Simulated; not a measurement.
# Na2Cr2S4, a composed functional: a self-consistent calculation at fixed positions

Program: an electronic-structure code (development build), plane waves with its own PAW datasets. The cell is a slab in vacuum. It was generated, and needn't be a real material.

## Input

Lengths are in Å, energies in eV and positions fractional. Keys for the starting density, mixing and convergence are left out.

```yaml
crystal:
  lattice:
    - [3.638381, 0.0, 0.0]
    - [-1.779474, 6.590444, 0.0]
    - [0.0, 0.0, 16.802625]
  atoms:
    - { symbol: Na, position: [0.673385, 0.469656, 0.067006] }
    - { symbol: Na, position: [0.16099, 0.39831, 0.246556] }
    - { symbol: Cr, position: [0.410749, 0.931602, 0.154247], spin: 3.0 }
    - { symbol: Cr, position: [0.898398, 0.874575, 0.338446], spin: 3.0 }
    - { symbol: S, position: [0.339995, 0.785989, 0.023495] }
    - { symbol: S, position: [0.805898, 0.710728, 0.204428] }
    - { symbol: S, position: [0.01714, 0.158628, 0.104713] }
    - { symbol: S, position: [0.481596, 0.089994, 0.291364] }
kpoints:
  mp_grid: { grid: [5, 3, 1], shift: [0.0, 0.0, 0.0] }
magnetization:
  spin_polarized: true
scf:
  occupations: { method: methfessel_paxton, width: 0.0162 }
hamiltonian:
  pseudopotentials: { kind: paw }
  xc: { exchange: r2scan, correlation: pbe }
basis:
  ecutwfc: 500
```

## Result

- Free energy: -13370.7207 eV per cell, -1671.3401 eV per atom (its zero depends on the PAW datasets)
- Energy extrapolated to zero smearing: -13370.7207 eV per cell
- Valence electrons: 70
- k-points at the start of the run: 8
- Spin: collinear
- Total spin moment of the cell: about 6.0 μB

Electrons near each atom are the smooth valence density's integral over a sphere (radii in Å: Na 1.40, Cr 1.40, S 1.32). The spheres may overlap, only waves up to 11 Å⁻¹ are summed, and the values aren't ionic charges. The spin moments are the program's own, from other spheres that don't overlap.

| Atom | Electrons | Spin moment, μB |
|---|---|---|
| Na 1 | 8.26 | -0.01 |
| Na 2 | 8.27 | 0.00 |
| Cr 3 | 13.12 | 2.81 |
| Cr 4 | 12.91 | 3.48 |
| S 5 | 5.10 | -0.57 |
| S 6 | 5.41 | -0.16 |
| S 7 | 5.31 | -0.21 |
| S 8 | 5.41 | -0.14 |

Long-wave Fourier components of the smooth valence density, as the integral over the cell of the density times exp(-iG·r), in electrons:

| h k l | d, Å | Re | Im |
|---|---|---|---|
| 0 0 1 | 16.803 | 19.5 | -51.2 |
| 0 0 2 | 8.401 | -16.1 | -14.4 |
| 0 1 0 | 6.590 | 12.8 | 10.6 |
| 0 1 1 | 6.135 | 2.67 | -11.3 |
| 0 1 -1 | 6.135 | -10.1 | 12.2 |
| 0 0 3 | 5.601 | 4.39 | -3.43 |
| 0 1 2 | 5.185 | -10.3 | 3.23 |
| 0 1 -2 | 5.185 | -4.23 | -3.50 |
| 0 1 3 | 4.268 | 1.79 | 1.03 |
| 0 1 -3 | 4.268 | -2.85 | 6.25 |
| 0 0 4 | 4.201 | -4.83 | -12.3 |
| 0 1 4 | 3.542 | -18.1 | -3.65 |
| 0 1 -4 | 3.542 | -14.0 | -8.15 |
| 1 0 0 | 3.513 | -0.55 | 0.46 |

This state isn't known to be the ground state.
